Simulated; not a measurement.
# O6WSr2Cr, LDA: a self-consistent calculation at fixed positions

Program: an electronic-structure code (development build), plane waves with its own PAW datasets. The cell is a known structure type with other elements put in, at an estimated volume. It was generated, and needn't be a real material.

## Input

Lengths are in Å, energies in eV and positions fractional. Keys for the starting density, mixing and convergence are left out.

```yaml
crystal:
  lattice:
    - [0.0, 3.91682302, 3.91682302]
    - [3.91682302, 0.0, 3.91682302]
    - [3.91682302, 3.91682302, 0.0]
  atoms:
    - { symbol: O, position: [0.75, 0.25, 0.25] }
    - { symbol: O, position: [0.25, 0.75, 0.25] }
    - { symbol: O, position: [0.25, 0.75, 0.75] }
    - { symbol: O, position: [0.75, 0.25, 0.75] }
    - { symbol: O, position: [0.25, 0.25, 0.75] }
    - { symbol: O, position: [0.75, 0.75, 0.25] }
    - { symbol: W, position: [0.0, 0.0, 0.0] }
    - { symbol: Sr, position: [0.25, 0.25, 0.25] }
    - { symbol: Sr, position: [0.75, 0.75, 0.75] }
    - { symbol: Cr, position: [0.5, 0.5, 0.5] }
kpoints:
  mp_grid: { grid: [4, 4, 4], shift: [0.0, 0.0, 0.0] }
magnetization:
  spin_polarized: false
scf:
  occupations: { method: fermi_dirac }
  lower_state_search: "off"
hamiltonian:
  pseudopotentials: { kind: paw }
  xc: lda
total_charge: -2
basis:
  ecutwfc: 420
```

## Result

- Free energy: -23655.9315 eV per cell, -2365.5931 eV per atom (its zero depends on the PAW datasets)
- Energy extrapolated to zero smearing: -23655.8309 eV per cell
- Valence electrons: 86
- k-points at the start of the run: 8
- Spin: not polarised

Electrons near each atom are the smooth valence density's integral over a sphere (radii in Å: O 0.95, W 1.40, Sr 1.40, Cr 1.40). The spheres may overlap, only waves up to 11 Å⁻¹ are summed, and the values aren't ionic charges.

| Atom | Electrons |
|---|---|
| O 1 | 5.79 |
| O 2 | 5.79 |
| O 3 | 5.79 |
| O 4 | 5.79 |
| O 5 | 5.79 |
| O 6 | 5.79 |
| W 7 | 13.76 |
| Sr 8 | 8.18 |
| Sr 9 | 8.18 |
| Cr 10 | 14.72 |

Long-wave Fourier components of the smooth valence density, as its integral over the cell times exp(-iG·r), in electrons:

| h k l | d, Å | Re | Im |
|---|---|---|---|
| 0 1 0 | 4.523 | -1.31 | 0.00 |
| 1 0 0 | 4.523 | -1.31 | 0.00 |
| 1 1 1 | 4.523 | -1.31 | 0.00 |
| 0 0 1 | 4.523 | -1.31 | 0.00 |
| 0 1 1 | 3.917 | 18.4 | 0.00 |
| 1 0 1 | 3.917 | 18.4 | 0.00 |
| 1 1 0 | 3.917 | 18.4 | 0.00 |
| 0 1 -1 | 2.770 | 15.4 | 0.00 |
| 1 0 -1 | 2.770 | 15.4 | 0.00 |
| 1 1 2 | 2.770 | 15.4 | 0.00 |
| 1 2 1 | 2.770 | 15.4 | 0.00 |
| 1 -1 0 | 2.770 | 15.4 | 0.00 |
| 2 1 1 | 2.770 | 15.4 | 0.00 |
| 2 2 1 | 2.362 | -2.51 | 0.00 |

This state isn't known to be the ground state.
